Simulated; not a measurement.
# CsAsF6, a composed functional: a self-consistent calculation at fixed positions

Program: an electronic-structure code (development build), plane waves with its own PAW datasets. The cell is a known structure type with other elements put in, at an estimated volume. It was generated, and needn't be a real material.

## Input

Lengths are in Å, energies in eV and positions fractional. Keys for the starting density, mixing and convergence are left out.

```yaml
crystal:
  lattice:
    - [3.690361, 2.130626, 2.435468]
    - [-3.690361, 2.130626, 2.435468]
    - [0.0, -4.261262, 2.435468]
  atoms:
    - { symbol: Cs, position: [0.5, 0.50001, 0.5] }
    - { symbol: As, position: [0.0, 0.0, 0.0] }
    - { symbol: F, position: [0.2673, 0.2254, 0.9216] }
    - { symbol: F, position: [0.9216, 0.2673, 0.2254] }
    - { symbol: F, position: [0.2254, 0.9216, 0.2673] }
    - { symbol: F, position: [0.7327, 0.7746, 0.0784] }
    - { symbol: F, position: [0.0784, 0.7327, 0.7746] }
    - { symbol: F, position: [0.7746, 0.0784, 0.7327] }
kpoints:
  mp_grid: { grid: [2, 2, 2], shift: [0, 0, 0] }
magnetization:
  spin_polarized: false
scf:
  occupations: { method: fermi_dirac, width: 0.0124 }
hamiltonian:
  pseudopotentials: { kind: paw }
  xc:
    exchange: pbe
    correlation: pbe
    exx: [{ coeff: 0.245, omega: 0.45 }, { coeff: 0.105 }]
basis:
  ecutwfc: 420
```

## Result

The hybrid ran on the mesh above. Its free energy and density were then corrected to a 4×4×4 mesh, by adding the change that a PBE run showed between the two meshes.

- Free energy: -15383.8637 eV per cell, -1922.9830 eV per atom (its zero depends on the PAW datasets)
- Valence electrons: 66
- k-points at the start of the run: 4
- Spin: not polarised

Electrons near each atom are the smooth valence density's integral over a sphere (radii in Å: Cs 1.40, As 1.40, F 0.96). The spheres may overlap, only waves up to 11 Å⁻¹ are summed, and the values aren't ionic charges.

| Atom | Electrons |
|---|---|
| Cs 1 | 6.74 |
| As 2 | 17.83 |
| F 3 | 6.82 |
| F 4 | 6.82 |
| F 5 | 6.82 |
| F 6 | 6.82 |
| F 7 | 6.82 |
| F 8 | 6.82 |

Long-wave Fourier components of the smooth valence density, as its integral over the cell times exp(-iG·r), in electrons:

| h k l | d, Å | Re | Im |
|---|---|---|---|
| 1 0 0 | 4.811 | 18.3 | 0.00 |
| 0 0 1 | 4.811 | 18.3 | 0.00 |
| 0 1 0 | 4.811 | 18.3 | 0.00 |
| 0 1 -1 | 3.690 | 15.9 | 0.00 |
| 1 0 -1 | 3.690 | 15.9 | 0.00 |
| 1 -1 0 | 3.690 | 15.9 | 0.00 |
| 0 1 1 | 3.172 | 13.1 | 0.00 |
| 1 0 1 | 3.172 | 13.1 | 0.00 |
| 1 1 0 | 3.172 | 13.1 | 0.00 |
| 1 1 -1 | 2.928 | 15.3 | 0.00 |
| 1 -1 1 | 2.928 | 15.3 | 0.00 |
| 1 -1 -1 | 2.928 | 15.3 | 0.00 |
| 1 1 1 | 2.436 | -18.0 | 0.00 |
| 2 0 0 | 2.405 | -3.11 | 0.00 |

This state isn't known to be the ground state.
